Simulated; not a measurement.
# Sr3ZrH8, PBE: a self-consistent calculation at fixed positions

Program: an electronic-structure code (development build), plane waves with its own PAW datasets. The cell is a crystal's, with a point defect. It was generated, and needn't be a real material.

## Input

Lengths are in Å, energies in eV and positions fractional. Keys for the starting density, mixing and convergence are left out.

```yaml
crystal:
  lattice:
    - [7.057624, -0.158578, -0.032715]
    - [-0.137435, 5.936453, 0.071518]
    - [-0.017264, 0.043547, 3.72808]
  atoms:
    - { symbol: Sr, position: [0.012, 0.234902, 0.248094] }
    - { symbol: Sr, position: [0.98307, 0.756107, 0.786228] }
    - { symbol: Sr, position: [0.512372, 0.262796, 0.785428] }
    - { symbol: Zr, position: [0.487237, 0.757854, 0.236887] }
    - { symbol: H, position: [0.432007, 0.234752, 0.280122] }
    - { symbol: H, position: [0.568954, 0.755739, 0.697095] }
    - { symbol: H, position: [0.932824, 0.269363, 0.782132] }
    - { symbol: H, position: [0.076237, 0.713869, 0.260627] }
    - { symbol: H, position: [0.748538, 0.994828, 0.267697] }
    - { symbol: H, position: [0.265425, 0.989552, 0.748637] }
    - { symbol: H, position: [0.220659, 0.515058, 0.788193] }
    - { symbol: H, position: [0.754605, 0.498613, 0.255532] }
kpoints:
  mp_grid: { grid: [3, 3, 5], shift: [0.0, 0.0, 0.5] }
magnetization:
  spin_polarized: false
scf:
  occupations: { method: cold, width: 0.0756 }
hamiltonian:
  pseudopotentials: { kind: paw }
  xc: pbe
total_charge: -2
basis:
  ecutwfc: 420
```

## Result

- Free energy: -14926.1616 eV per cell, -1243.8468 eV per atom (its zero depends on the PAW datasets)
- Energy extrapolated to zero smearing: -14926.1626 eV per cell
- Valence electrons: 52
- k-points at the start of the run: 23
- Spin: not polarised

Electrons near each atom are the smooth valence density's integral over a sphere (radii in Å: Sr 1.40, Zr 1.40, H 0.66). The spheres may overlap, only waves up to 11 Å⁻¹ are summed, and the values aren't ionic charges.

| Atom | Electrons |
|---|---|
| Sr 1 | 8.40 |
| Sr 2 | 8.38 |
| Sr 3 | 8.38 |
| Zr 4 | 10.14 |
| H 5 | 0.73 |
| H 6 | 0.73 |
| H 7 | 0.75 |
| H 8 | 0.73 |
| H 9 | 0.64 |
| H 10 | 0.63 |
| H 11 | 0.63 |
| H 12 | 0.63 |

Long-wave Fourier components of the smooth valence density, as its integral over the cell times exp(-iG·r), in electrons:

| h k l | d, Å | Re | Im |
|---|---|---|---|
| 1 0 0 | 7.052 | -1.92 | 0.01 |
| 0 1 0 | 5.931 | 0.68 | 2.01 |
| 1 -1 0 | 4.644 | 0.23 | 1.64 |
| 1 1 0 | 4.441 | 0.41 | -1.71 |
| 0 0 1 | 3.727 | 2.98 | -1.83 |
| 2 0 0 | 3.526 | 22.5 | 0.44 |
| 1 0 -1 | 3.307 | 0.14 | -1.65 |
| 1 0 1 | 3.284 | -0.03 | 1.47 |
| 0 1 1 | 3.190 | 1.00 | -0.73 |
| 0 1 -1 | 3.123 | -1.54 | 1.06 |
| 2 -1 0 | 3.093 | 1.32 | -0.46 |
| 2 1 0 | 2.972 | -0.52 | 1.48 |
| 0 2 0 | 2.965 | -19.3 | 0.57 |
| 1 -1 -1 | 2.941 | -16.5 | -1.66 |

This state isn't known to be the ground state.
